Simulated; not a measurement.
# O6MoSr2W, PBE: a self-consistent calculation at fixed positions

Program: an electronic-structure code (development build), plane waves with its own PAW datasets. The cell is a known structure type with other elements put in, at an estimated volume. It was generated, and needn't be a real material.

## Input

Lengths are in Å, energies in eV and positions fractional. Keys for the starting density, mixing and convergence are left out.

```yaml
crystal:
  lattice:
    - [0.0, 3.992674, 3.992674]
    - [3.992674, 0.0, 3.992674]
    - [3.992674, 3.992674, 0.0]
  atoms:
    - { symbol: O, position: [0.75, 0.25, 0.25] }
    - { symbol: O, position: [0.25, 0.75, 0.25] }
    - { symbol: O, position: [0.25, 0.75, 0.75] }
    - { symbol: O, position: [0.75, 0.25, 0.75] }
    - { symbol: O, position: [0.25, 0.25, 0.75] }
    - { symbol: O, position: [0.75, 0.75, 0.25] }
    - { symbol: Mo, position: [0.5, 0.5, 0.5] }
    - { symbol: Sr, position: [0.25, 0.25, 0.25] }
    - { symbol: Sr, position: [0.75, 0.75, 0.75] }
    - { symbol: W, position: [0.0, 0.0, 0.0] }
kpoints:
  mp_grid: { grid: [4, 4, 4], shift: [0.0, 0.0, 0.0] }
magnetization:
  spin_polarized: false
scf:
  occupations: { method: fermi_dirac, width: 0.0619 }
  lower_state_search: "off"
hamiltonian:
  pseudopotentials: { kind: paw }
  xc: pbe
basis:
  ecutwfc: 420
```

## Result

- Free energy: -25842.8818 eV per cell, -2584.2882 eV per atom (its zero depends on the PAW datasets)
- Energy extrapolated to zero smearing: -25842.8593 eV per cell
- Valence electrons: 84
- k-points at the start of the run: 8
- Spin: not polarised

Electrons near each atom are the smooth valence density's integral over a sphere (radii in Å: O 0.95, Mo 1.40, Sr 1.40, W 1.40). The spheres may overlap, only waves up to 11 Å⁻¹ are summed, and the values aren't ionic charges.

| Atom | Electrons |
|---|---|
| O 1 | 5.76 |
| O 2 | 5.76 |
| O 3 | 5.76 |
| O 4 | 5.76 |
| O 5 | 5.76 |
| O 6 | 5.76 |
| Mo 7 | 13.42 |
| Sr 8 | 8.03 |
| Sr 9 | 8.03 |
| W 10 | 13.12 |

Long-wave Fourier components of the smooth valence density, as its integral over the cell times exp(-iG·r), in electrons:

| h k l | d, Å | Re | Im |
|---|---|---|---|
| 0 1 0 | 4.610 | -0.28 | 0.00 |
| 1 0 0 | 4.610 | -0.28 | 0.00 |
| 0 0 1 | 4.610 | -0.28 | 0.00 |
| 1 1 1 | 4.610 | -0.28 | 0.00 |
| 1 1 0 | 3.993 | 17.0 | 0.00 |
| 0 1 1 | 3.993 | 17.0 | 0.00 |
| 1 0 1 | 3.993 | 17.0 | 0.00 |
| 1 2 1 | 2.823 | 13.8 | 0.00 |
| 1 -1 0 | 2.823 | 13.8 | 0.00 |
| 2 1 1 | 2.823 | 13.8 | 0.00 |
| 0 1 -1 | 2.823 | 13.8 | 0.00 |
| 1 0 -1 | 2.823 | 13.8 | 0.00 |
| 1 1 2 | 2.823 | 13.8 | 0.00 |
| 0 2 1 | 2.408 | -0.46 | 0.00 |

This state isn't known to be the ground state.
